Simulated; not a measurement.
# Sr4Fe2F2O6, PBE: a self-consistent calculation at fixed positions

Program: an electronic-structure code (development build), plane waves with its own PAW datasets. The cell is strained, with displaced atoms. It was generated, and needn't be a real material.

## Input

Lengths are in Å, energies in eV and positions fractional. Keys for the starting density, mixing and convergence are left out.

```yaml
crystal:
  lattice:
    - [3.821416, 0.021023, -0.01977]
    - [0.021023, 3.710672, 0.004926]
    - [-0.067366, 0.016786, 13.083426]
  atoms:
    - { symbol: Sr, position: [0.240087, 0.239994, 0.120905] }
    - { symbol: Sr, position: [0.753966, 0.736312, 0.881778] }
    - { symbol: Sr, position: [0.226562, 0.268174, 0.394779] }
    - { symbol: Sr, position: [0.776033, 0.759631, 0.603318] }
    - { symbol: Fe, position: [0.752598, 0.751656, 0.269151], spin: 4.0 }
    - { symbol: Fe, position: [0.25547, 0.256956, 0.728271], spin: 4.0 }
    - { symbol: F, position: [0.747834, 0.75727, 0.067112] }
    - { symbol: F, position: [0.228911, 0.271573, 0.934468] }
    - { symbol: O, position: [0.269891, 0.749305, 0.243948] }
    - { symbol: O, position: [0.745164, 0.268609, 0.243961] }
    - { symbol: O, position: [0.732065, 0.231529, 0.756865] }
    - { symbol: O, position: [0.243509, 0.747285, 0.749945] }
    - { symbol: O, position: [0.729653, 0.763487, 0.424296] }
    - { symbol: O, position: [0.267075, 0.267629, 0.580692] }
  symmetry: { detect: false, time_reversal: true }
kpoints:
  mp_grid: { grid: [5, 5, 2], shift: [0.0, 0.0, 0.0] }
magnetization:
  spin_polarized: true
scf:
  occupations: { method: gaussian, width: 0.0813 }
  lower_state_search: "off"
hamiltonian:
  pseudopotentials: { kind: paw }
  xc: pbe
basis:
  ecutwfc: 420
```

## Result

- Free energy: -28173.2681 eV per cell, -2012.3763 eV per atom (its zero depends on the PAW datasets)
- Energy extrapolated to zero smearing: -28173.2560 eV per cell
- Valence electrons: 122
- k-points at the start of the run: 26
- Spin: collinear
- Total spin moment of the cell: about 8.0 μB

Electrons near each atom are the smooth valence density's integral over a sphere (radii in Å: Sr 1.40, Fe 1.40, F 0.96, O 0.95). The spheres may overlap, only waves up to 11 Å⁻¹ are summed, and the values aren't ionic charges. The spin moments are the program's own, from other spheres that don't overlap.

| Atom | Electrons | Spin moment, μB |
|---|---|---|
| Sr 1 | 8.16 | 0.01 |
| Sr 2 | 8.13 | 0.01 |
| Sr 3 | 8.14 | 0.00 |
| Sr 4 | 8.17 | 0.00 |
| Fe 5 | 16.50 | 2.87 |
| Fe 6 | 16.60 | 3.00 |
| F 7 | 6.71 | 0.01 |
| F 8 | 6.71 | 0.01 |
| O 9 | 5.74 | 0.13 |
| O 10 | 5.77 | 0.15 |
| O 11 | 5.74 | 0.15 |
| O 12 | 5.76 | 0.16 |
| O 13 | 5.64 | 0.21 |
| O 14 | 5.66 | 0.24 |

Long-wave Fourier components of the smooth valence density, as its integral over the cell times exp(-iG·r), in electrons:

| h k l | d, Å | Re | Im |
|---|---|---|---|
| 0 0 1 | 13.083 | -2.36 | -0.14 |
| 0 0 2 | 6.541 | -30.5 | -1.10 |
| 0 0 3 | 4.361 | 7.67 | 0.49 |
| 1 0 0 | 3.821 | 0.51 | 0.08 |
| 0 1 0 | 3.711 | -1.66 | 0.20 |
| 1 0 -1 | 3.678 | -18.8 | 0.33 |
| 1 0 1 | 3.658 | 20.0 | 0.48 |
| 0 1 1 | 3.572 | 19.1 | -0.56 |
| 0 1 -1 | 3.567 | -19.5 | 0.32 |
| 1 0 -2 | 3.314 | 7.92 | -0.07 |
| 1 0 2 | 3.285 | -4.78 | 0.83 |
| 0 0 4 | 3.271 | 15.5 | 1.68 |
| 0 1 2 | 3.231 | -5.33 | -1.07 |
| 0 1 -2 | 3.224 | 5.33 | 1.65 |

This state isn't known to be the ground state.
